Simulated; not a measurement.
# NbRh3, PBE: a self-consistent calculation at fixed positions

Program: an electronic-structure code (development build), plane waves with its own PAW datasets. The cell is a known structure type with other elements put in, at an estimated volume. It was generated, and needn't be a real material.

## Input

Lengths are in Å, energies in eV and positions fractional. Keys for the starting density, mixing and convergence are left out.

```yaml
crystal:
  lattice:
    - [3.81968308, 0.0, 0.0]
    - [0.0, 3.81968308, 0.0]
    - [0.0, 0.0, 3.81968308]
  atoms:
    - { symbol: Nb, position: [0.0, 0.0, 0.0], spin: 1, spin_axis: [1.0, 0.0, 0.0] }
    - { symbol: Rh, position: [0.0, 0.5, 0.5], spin: 1, spin_axis: [1.0, 0.0, 0.0] }
    - { symbol: Rh, position: [0.5, 0.0, 0.5], spin: 1, spin_axis: [1.0, 0.0, 0.0] }
    - { symbol: Rh, position: [0.5, 0.5, 0.0], spin: 1, spin_axis: [1.0, 0.0, 0.0] }
kpoints:
  mp_grid: { grid: [5, 5, 5], shift: [0.5, 0.5, 0.5] }
magnetization:
  noncollinear: true
  spin_orbit: false
  spin_spiral: { q: [0.142857, 0.0, 0.0] }
scf:
  occupations: { method: gaussian, width: 0.073 }
hamiltonian:
  pseudopotentials: { kind: paw }
  xc: pbe
basis:
  ecutwfc: 420
```

## Result

- Free energy: -23762.9402 eV per cell, -5940.7350 eV per atom (its zero depends on the PAW datasets)
- Energy extrapolated to zero smearing: -23762.9364 eV per cell
- Valence electrons: 64
- k-points at the start of the run: 18
- Spin: spinor wavefunctions, with every site's spin moment under 0.01 μB

Electrons near each atom are the smooth valence density's integral over a sphere (radii in Å: Nb 1.40, Rh 1.40). The spheres may overlap, only waves up to 11 Å⁻¹ are summed, and the values aren't ionic charges.

| Atom | Electrons |
|---|---|
| Nb 1 | 11.59 |
| Rh 2 | 16.60 |
| Rh 3 | 16.60 |
| Rh 4 | 16.60 |

Long-wave Fourier components of the smooth valence density, as its integral over the cell times exp(-iG·r), in electrons:

| h k l | d, Å | Re | Im |
|---|---|---|---|
| 0 0 1 | 3.820 | -4.18 | 0.00 |
| 0 1 0 | 3.820 | -4.18 | 0.00 |
| 1 0 0 | 3.820 | -4.18 | 0.00 |
| 0 1 1 | 2.701 | -3.77 | 0.00 |
| 0 1 -1 | 2.701 | -3.77 | 0.00 |
| 1 0 1 | 2.701 | -3.77 | 0.00 |
| 1 0 -1 | 2.701 | -3.77 | 0.00 |
| 1 1 0 | 2.701 | -3.77 | 0.00 |
| 1 -1 0 | 2.701 | -3.77 | 0.00 |
| 1 1 1 | 2.205 | 27.3 | 0.00 |
| 1 1 -1 | 2.205 | 27.3 | 0.00 |
| 1 -1 1 | 2.205 | 27.3 | 0.00 |
| 1 -1 -1 | 2.205 | 27.3 | 0.00 |
| 0 0 2 | 1.910 | 21.8 | 0.00 |

This state isn't known to be the ground state.
